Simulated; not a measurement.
# TeZr, a composed functional: a self-consistent calculation at fixed positions

Program: an electronic-structure code (development build), plane waves with its own PAW datasets. The cell is a known structure type with other elements put in, at an estimated volume. It was generated, and needn't be a real material.

## Input

Lengths are in Å, energies in eV and positions fractional. Keys for the starting density, mixing and convergence are left out.

```yaml
crystal:
  lattice:
    - [0.0, 2.963372, 2.963372]
    - [2.963372, 0.0, 2.963372]
    - [2.963372, 2.963372, 0.0]
  atoms:
    - { symbol: Te, position: [0.0, 0.0, 0.0] }
    - { symbol: Zr, position: [0.5, 0.5, 0.5] }
kpoints:
  mp_grid: { grid: [3, 3, 3], shift: [0, 0, 0] }
magnetization:
  spin_polarized: false
scf:
  occupations: { method: methfessel_paxton, width: 0.2763 }
hamiltonian:
  pseudopotentials: { kind: paw }
  xc:
    exchange: pbe
    correlation: pbe
    exx: { coeff: 0.271, omega: 0.164 }
basis:
  ecutwfc: 420
```

## Result

The hybrid ran on the mesh above. Its free energy and density were then corrected to a 5×5×5 mesh, by adding the change that a PBE run showed between the two meshes.

- Free energy: -11172.1055 eV per cell, -5586.0527 eV per atom (its zero depends on the PAW datasets)
- Valence electrons: 28
- k-points at the start of the run: 4
- Spin: not polarised

Electrons near each atom are the smooth valence density's integral over a sphere (radii in Å: Te 1.40, Zr 1.40). The spheres may overlap, only waves up to 11 Å⁻¹ are summed, and the values aren't ionic charges.

| Atom | Electrons |
|---|---|
| Te 1 | 14.30 |
| Zr 2 | 9.92 |

Long-wave Fourier components of the smooth valence density, as the integral over the cell of the density times exp(-iG·r), in electrons:

| h k l | d, Å | Re | Im |
|---|---|---|---|
| 0 1 0 | 3.422 | 3.72 | 0.00 |
| 1 0 0 | 3.422 | 3.72 | 0.00 |
| 0 0 1 | 3.422 | 3.72 | 0.00 |
| 1 1 1 | 3.422 | 3.72 | 0.00 |
| 0 1 1 | 2.963 | 15.0 | 0.00 |
| 1 0 1 | 2.963 | 15.0 | 0.00 |
| 1 1 0 | 2.963 | 15.0 | 0.00 |
| 0 1 -1 | 2.095 | 9.81 | 0.00 |
| 1 0 -1 | 2.095 | 9.81 | 0.00 |
| 1 1 2 | 2.095 | 9.81 | 0.00 |
| 1 2 1 | 2.095 | 9.81 | 0.00 |
| 1 -1 0 | 2.095 | 9.81 | 0.00 |
| 2 1 1 | 2.095 | 9.81 | 0.00 |
| 0 2 1 | 1.787 | 2.58 | 0.00 |

This state isn't known to be the ground state.
